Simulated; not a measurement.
# Ba6As8Li8, r2SCAN: a self-consistent calculation at fixed positions

Program: an electronic-structure code (development build), plane waves with its own PAW datasets. The cell is strained, with displaced atoms. It was generated, and needn't be a real material.

## Input

Lengths are in Å, energies in eV and positions fractional. Keys for the starting density, mixing and convergence are left out.

```yaml
crystal:
  lattice:
    - [-0.001829, 7.194304, -0.049609]
    - [9.550855, -0.002398, 0.03445]
    - [2.358155, 3.650642, -7.949496]
  atoms:
    - { symbol: Ba, position: [0.997358, 0.994687, 0.998135] }
    - { symbol: Ba, position: [0.00272, 0.499833, 0.00999] }
    - { symbol: Ba, position: [0.629364, 0.081732, 0.733105] }
    - { symbol: Ba, position: [0.638618, 0.572825, 0.73718] }
    - { symbol: Ba, position: [0.359029, 0.419538, 0.268058] }
    - { symbol: Ba, position: [0.352958, 0.933445, 0.265209] }
    - { symbol: As, position: [0.671817, 0.258931, 0.992424] }
    - { symbol: As, position: [0.67442, 0.76911, 0.001427] }
    - { symbol: As, position: [0.323818, 0.246765, 0.005144] }
    - { symbol: As, position: [0.310983, 0.74155, 0.000246] }
    - { symbol: As, position: [0.205149, 0.093253, 0.576184] }
    - { symbol: As, position: [0.212371, 0.604428, 0.578243] }
    - { symbol: As, position: [0.786831, 0.401602, 0.417535] }
    - { symbol: As, position: [0.786091, 0.875316, 0.421798] }
    - { symbol: Li, position: [0.621319, 0.144254, 0.357237] }
    - { symbol: Li, position: [0.628742, 0.65677, 0.364126] }
    - { symbol: Li, position: [0.029627, 0.153743, 0.357543] }
    - { symbol: Li, position: [0.015378, 0.652634, 0.357204] }
    - { symbol: Li, position: [0.38726, 0.338825, 0.639607] }
    - { symbol: Li, position: [0.375797, 0.841461, 0.634797] }
    - { symbol: Li, position: [0.979098, 0.3351, 0.639146] }
    - { symbol: Li, position: [0.978852, 0.849752, 0.634088] }
kpoints:
  mp_grid: { grid: [3, 2, 3], shift: [0.5, 0.5, 0.0] }
magnetization:
  spin_polarized: false
scf:
  occupations: { method: fermi_dirac }
  lower_state_search: "off"
hamiltonian:
  pseudopotentials: { kind: paw }
  xc: r2scan
basis:
  ecutwfc: 500
```

## Result

- Free energy: -76368.4694 eV per cell, -3471.2941 eV per atom (its zero depends on the PAW datasets)
- Energy extrapolated to zero smearing: -76368.4588 eV per cell
- Valence electrons: 204
- k-points at the start of the run: 9
- Spin: not polarised

Electrons near each atom are the smooth valence density's integral over a sphere (radii in Å: Ba 1.40, As 1.40, Li 1.40). The spheres may overlap, only waves up to 11 Å⁻¹ are summed, and the values aren't ionic charges.

| Atom | Electrons |
|---|---|
| Ba 1 | 7.37 |
| Ba 2 | 7.37 |
| Ba 3 | 7.38 |
| Ba 4 | 7.38 |
| Ba 5 | 7.38 |
| Ba 6 | 7.39 |
| As 7 | 14.13 |
| As 8 | 14.04 |
| As 9 | 14.15 |
| As 10 | 14.06 |
| As 11 | 14.11 |
| As 12 | 14.04 |
| As 13 | 14.10 |
| As 14 | 14.09 |
| Li 15 | 2.55 |
| Li 16 | 2.66 |
| Li 17 | 2.60 |
| Li 18 | 2.65 |
| Li 19 | 2.58 |
| Li 20 | 2.62 |
| Li 21 | 2.58 |
| Li 22 | 2.64 |

Long-wave Fourier components of the smooth valence density, as its integral over the cell times exp(-iG·r), in electrons:

| h k l | d, Å | Re | Im |
|---|---|---|---|
| 0 1 0 | 9.164 | -0.01 | 1.74 |
| 0 0 1 | 7.933 | 5.90 | -1.00 |
| 0 1 1 | 7.063 | 1.25 | -1.00 |
| 1 0 1 | 6.586 | -14.7 | -1.58 |
| 1 0 0 | 6.518 | -12.3 | -1.01 |
| 1 1 1 | 5.660 | 0.24 | 8.15 |
| 1 -1 0 | 5.640 | 0.79 | -3.65 |
| 0 1 -1 | 5.303 | 0.18 | -2.94 |
| 1 -1 1 | 5.083 | -2.75 | 0.16 |
| 1 1 0 | 5.034 | -0.91 | 1.16 |
| 0 2 0 | 4.582 | -18.1 | 3.05 |
| 0 2 1 | 4.564 | -16.2 | 2.92 |
| 1 0 2 | 4.289 | -33.3 | -2.08 |
| 1 1 2 | 4.273 | 0.67 | 1.35 |

This state isn't known to be the ground state.
